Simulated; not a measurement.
# Rh3Pa, PBE: a self-consistent calculation at fixed positions

Program: an electronic-structure code (development build), plane waves with its own PAW datasets. The cell is strained, with displaced atoms. It was generated, and needn't be a real material.

## Input

Lengths are in Å, energies in eV and positions fractional. Keys for the starting density, mixing and convergence are left out.

```yaml
crystal:
  lattice:
    - [3.974705, 0.008089, 0.003383]
    - [0.008089, 4.126944, 0.041699]
    - [0.003383, 0.041699, 4.042516]
  atoms:
    - { symbol: Rh, position: [0.970788, 0.50991, 0.530419] }
    - { symbol: Rh, position: [0.589999, 0.957047, 0.490026] }
    - { symbol: Rh, position: [0.519264, 0.543699, 0.976833] }
    - { symbol: Pa, position: [0.071294, 0.031814, 0.007305] }
kpoints:
  mp_grid: { grid: [5, 4, 5], shift: [0.0, 0.0, 0.5] }
magnetization:
  spin_polarized: false
scf:
  occupations: { method: fermi_dirac }
  lower_state_search: "off"
hamiltonian:
  pseudopotentials: { kind: paw }
  xc: pbe
basis:
  ecutwfc: 420
```

## Result

- Free energy: -32858.7516 eV per cell, -8214.6879 eV per atom (its zero depends on the PAW datasets)
- Energy extrapolated to zero smearing: -32858.6810 eV per cell
- Valence electrons: 64
- k-points at the start of the run: 51
- Spin: not polarised

Electrons near each atom are the smooth valence density's integral over a sphere (radii in Å: Rh 1.40, Pa 1.40). The spheres may overlap, only waves up to 11 Å⁻¹ are summed, and the values aren't ionic charges.

| Atom | Electrons |
|---|---|
| Rh 1 | 16.54 |
| Rh 2 | 16.59 |
| Rh 3 | 16.52 |
| Pa 4 | 9.97 |

Long-wave Fourier components of the smooth valence density, as its integral over the cell times exp(-iG·r), in electrons:

| h k l | d, Å | Re | Im |
|---|---|---|---|
| 0 1 0 | 4.126 | -5.92 | 6.43 |
| 0 0 1 | 4.042 | -5.72 | 3.22 |
| 1 0 0 | 3.975 | -4.68 | 7.78 |
| 0 1 1 | 2.917 | -5.82 | -5.76 |
| 1 1 0 | 2.868 | -7.13 | -4.78 |
| 0 1 -1 | 2.858 | -5.04 | 2.79 |
| 1 -1 0 | 2.857 | -2.58 | 5.69 |
| 1 0 1 | 2.836 | -7.77 | -7.08 |
| 1 0 -1 | 2.832 | -7.23 | -8.71 |
| 1 1 1 | 2.356 | 26.6 | -6.31 |
| 1 -1 -1 | 2.347 | 23.6 | -3.43 |
| 1 1 -1 | 2.322 | 24.6 | -6.05 |
| 1 -1 1 | 2.319 | 24.3 | -3.60 |
| 0 2 0 | 2.063 | 20.5 | -1.56 |

This state isn't known to be the ground state.
